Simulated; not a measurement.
# Mo2Cl4, PBEsol: a self-consistent calculation at fixed positions

Program: an electronic-structure code (development build), plane waves with its own PAW datasets. The cell is a known structure type with other elements put in, at an estimated volume. It was generated, and needn't be a real material.

## Input

Lengths are in Å, energies in eV and positions fractional. Keys for the starting density, mixing and convergence are left out.

```yaml
crystal:
  lattice:
    - [0.0, 5.133532, 0.0]
    - [5.133532, 0.0, 0.0]
    - [2.566766, 2.566766, -4.277028]
  atoms:
    - { symbol: Mo, position: [0.0, 0.0, 0.0] }
    - { symbol: Mo, position: [0.75, 0.25, 0.5] }
    - { symbol: Cl, position: [0.375, 0.339, 0.75] }
    - { symbol: Cl, position: [0.661, 0.125, 0.25] }
    - { symbol: Cl, position: [0.875, 0.911, 0.75] }
    - { symbol: Cl, position: [0.089, 0.625, 0.25] }
kpoints:
  mp_grid: { grid: [4, 4, 4], shift: [0.0, 0.0, 0.0] }
magnetization:
  spin_polarized: false
scf:
  occupations: { method: fermi_dirac }
  lower_state_search: "off"
hamiltonian:
  pseudopotentials: { kind: paw }
  xc: pbesol
basis:
  ecutwfc: 420
```

## Result

- Free energy: -14031.0036 eV per cell, -2338.5006 eV per atom (its zero depends on the PAW datasets)
- Energy extrapolated to zero smearing: -14030.9462 eV per cell
- Valence electrons: 56
- k-points at the start of the run: 13
- Spin: not polarised

Electrons near each atom are the smooth valence density's integral over a sphere (radii in Å: Mo 1.40, Cl 1.28). The spheres may overlap, only waves up to 11 Å⁻¹ are summed, and the values aren't ionic charges.

| Atom | Electrons |
|---|---|
| Mo 1 | 14.56 |
| Mo 2 | 14.56 |
| Cl 3 | 7.05 |
| Cl 4 | 7.05 |
| Cl 5 | 7.05 |
| Cl 6 | 7.05 |

Long-wave Fourier components of the smooth valence density, as its integral over the cell times exp(-iG·r), in electrons:

| h k l | d, Å | Re | Im |
|---|---|---|---|
| 0 1 0 | 4.402 | 12.0 | -12.0 |
| 0 1 1 | 4.402 | 12.0 | 12.0 |
| 1 0 0 | 4.402 | 12.0 | 12.0 |
| 1 0 1 | 4.402 | 12.0 | -12.0 |
| 1 1 0 | 2.768 | 14.4 | 12.0 |
| 1 1 2 | 2.768 | 14.4 | -12.0 |
| 1 -1 1 | 2.768 | 14.4 | 12.0 |
| 1 -1 -1 | 2.768 | 14.4 | -12.0 |
| 0 2 1 | 2.567 | 2.96 | 0.00 |
| 2 0 1 | 2.567 | 2.96 | 0.00 |
| 0 1 2 | 2.493 | 5.52 | -5.52 |
| 0 1 -1 | 2.493 | 5.52 | 5.52 |
| 1 0 2 | 2.493 | 5.52 | 5.52 |
| 1 0 -1 | 2.493 | 5.52 | -5.52 |

This state isn't known to be the ground state.
